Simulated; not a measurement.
# TaO3, a composed functional: a self-consistent calculation at fixed positions

Program: an electronic-structure code (development build), plane waves with its own PAW datasets. The cell is a crystal's, with a point defect. It was generated, and needn't be a real material.

## Input

Lengths are in Å, energies in eV and positions fractional. Keys for the starting density, mixing and convergence are left out.

```yaml
crystal:
  lattice:
    - [3.827913, 0.053001, 0.014389]
    - [0.053001, 3.87548, -0.055216]
    - [0.014389, -0.055216, 3.789268]
  atoms:
    - { symbol: Ta, position: [0.506092, 0.508738, 0.501655] }
    - { symbol: O, position: [0.008757, 0.491875, 0.493777] }
    - { symbol: O, position: [0.506421, 0.003827, 0.50828] }
    - { symbol: O, position: [0.517865, 0.509051, 0.998168] }
kpoints:
  mp_grid: { grid: [5, 5, 5], shift: [0.5, 0.5, 0.5] }
magnetization:
  spin_polarized: false
scf:
  occupations: { method: methfessel_paxton, width: 0.1383 }
  lower_state_search: "off"
hamiltonian:
  pseudopotentials: { kind: paw }
  xc: { exchange: r2scan, correlation: pbesol }
basis:
  ecutwfc: 500
```

## Result

- Free energy: -11667.8341 eV per cell, -2916.9585 eV per atom (its zero depends on the PAW datasets)
- Energy extrapolated to zero smearing: -11667.8322 eV per cell
- Valence electrons: 31
- k-points at the start of the run: 63
- Spin: not polarised

Electrons near each atom are the smooth valence density's integral over a sphere (radii in Å: Ta 1.40, O 0.95). The spheres may overlap, only waves up to 11 Å⁻¹ are summed, and the values aren't ionic charges.

| Atom | Electrons |
|---|---|
| Ta 1 | 12.38 |
| O 2 | 5.80 |
| O 3 | 5.77 |
| O 4 | 5.83 |

Long-wave Fourier components of the smooth valence density, as its integral over the cell times exp(-iG·r), in electrons:

| h k l | d, Å | Re | Im |
|---|---|---|---|
| 0 1 0 | 3.873 | -13.1 | 0.35 |
| 1 0 0 | 3.827 | -13.0 | 0.80 |
| 0 0 1 | 3.788 | -13.0 | 0.21 |
| 1 1 0 | 2.761 | 1.50 | -0.97 |
| 0 1 -1 | 2.748 | 1.55 | -0.04 |
| 1 0 1 | 2.703 | 1.47 | -0.17 |
| 1 -1 0 | 2.685 | 1.51 | 0.38 |
| 1 0 -1 | 2.681 | 1.50 | 0.80 |
| 0 1 1 | 2.670 | 1.44 | 0.50 |
| 1 1 -1 | 2.247 | 6.14 | -0.47 |
| 1 -1 1 | 2.218 | 6.10 | -0.65 |
| 1 1 1 | 2.216 | 6.07 | -0.38 |
| 1 -1 -1 | 2.164 | 5.95 | -0.71 |
| 0 2 0 | 1.937 | 12.1 | -0.53 |

This state isn't known to be the ground state.
